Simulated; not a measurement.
# In2MnSe4, PBE: a self-consistent calculation at fixed positions

Program: an electronic-structure code (development build), plane waves with its own PAW datasets. The cell is a known structure type with other elements put in, then strained and with its atoms displaced. It was generated, and needn't be a real material.

## Input

Lengths are in Å, energies in eV and positions fractional. Keys for the starting density, mixing and convergence are left out.

```yaml
crystal:
  lattice:
    - [-0.00143, 5.791879, -0.008667]
    - [5.817311, -0.00143, 0.022555]
    - [2.885393, 2.903888, -5.846678]
  atoms:
    - { symbol: In, position: [0.490814, 0.483305, 0.00557] }
    - { symbol: In, position: [0.745712, 0.250126, 0.493212] }
    - { symbol: Mn, position: [0.008917, 0.996521, 0.003775] }
    - { symbol: Se, position: [0.37154, 0.376692, 0.748418] }
    - { symbol: Se, position: [0.617687, 0.115887, 0.25574] }
    - { symbol: Se, position: [0.871856, 0.870294, 0.752768] }
    - { symbol: Se, position: [0.128635, 0.626853, 0.242459] }
kpoints:
  mp_grid: { grid: [4, 4, 3], shift: [0.5, 0.0, 0.0] }
magnetization:
  spin_polarized: false
scf:
  occupations: { method: cold, width: 0.2191 }
  lower_state_search: "off"
hamiltonian:
  pseudopotentials: { kind: paw }
  xc: pbe
basis:
  ecutwfc: 420
```

## Result

- Free energy: -36971.2617 eV per cell, -5281.6088 eV per atom (its zero depends on the PAW datasets)
- Energy extrapolated to zero smearing: -36971.2646 eV per cell
- Valence electrons: 105
- k-points at the start of the run: 24
- Spin: not polarised

Electrons near each atom are the smooth valence density's integral over a sphere (radii in Å: In 1.40, Mn 1.40, Se 1.40). The spheres may overlap, only waves up to 11 Å⁻¹ are summed, and the values aren't ionic charges.

| Atom | Electrons |
|---|---|
| In 1 | 11.65 |
| In 2 | 11.63 |
| Mn 3 | 14.23 |
| Se 4 | 15.10 |
| Se 5 | 15.09 |
| Se 6 | 15.02 |
| Se 7 | 15.10 |

Long-wave Fourier components of the smooth valence density, as its integral over the cell times exp(-iG·r), in electrons:

| h k l | d, Å | Re | Im |
|---|---|---|---|
| 0 0 1 | 5.854 | 13.6 | -1.11 |
| 0 1 0 | 5.226 | 2.90 | -10.1 |
| 1 0 1 | 5.197 | 3.69 | -11.5 |
| 0 1 1 | 5.194 | 1.89 | 9.65 |
| 1 0 0 | 5.185 | 1.67 | 8.34 |
| 1 -1 0 | 4.105 | 11.9 | -1.06 |
| 1 1 1 | 4.103 | 11.8 | 0.19 |
| 1 -1 1 | 3.373 | 27.5 | 45.6 |
| 1 1 0 | 3.365 | 25.9 | 47.9 |
| 1 1 2 | 3.355 | 29.0 | -45.9 |
| 1 -1 -1 | 3.349 | 27.4 | -47.4 |
| 0 1 -1 | 3.252 | 2.53 | 9.03 |
| 1 0 2 | 3.241 | 0.67 | 6.43 |
| 1 0 -1 | 3.232 | 4.15 | -9.97 |

This state isn't known to be the ground state.
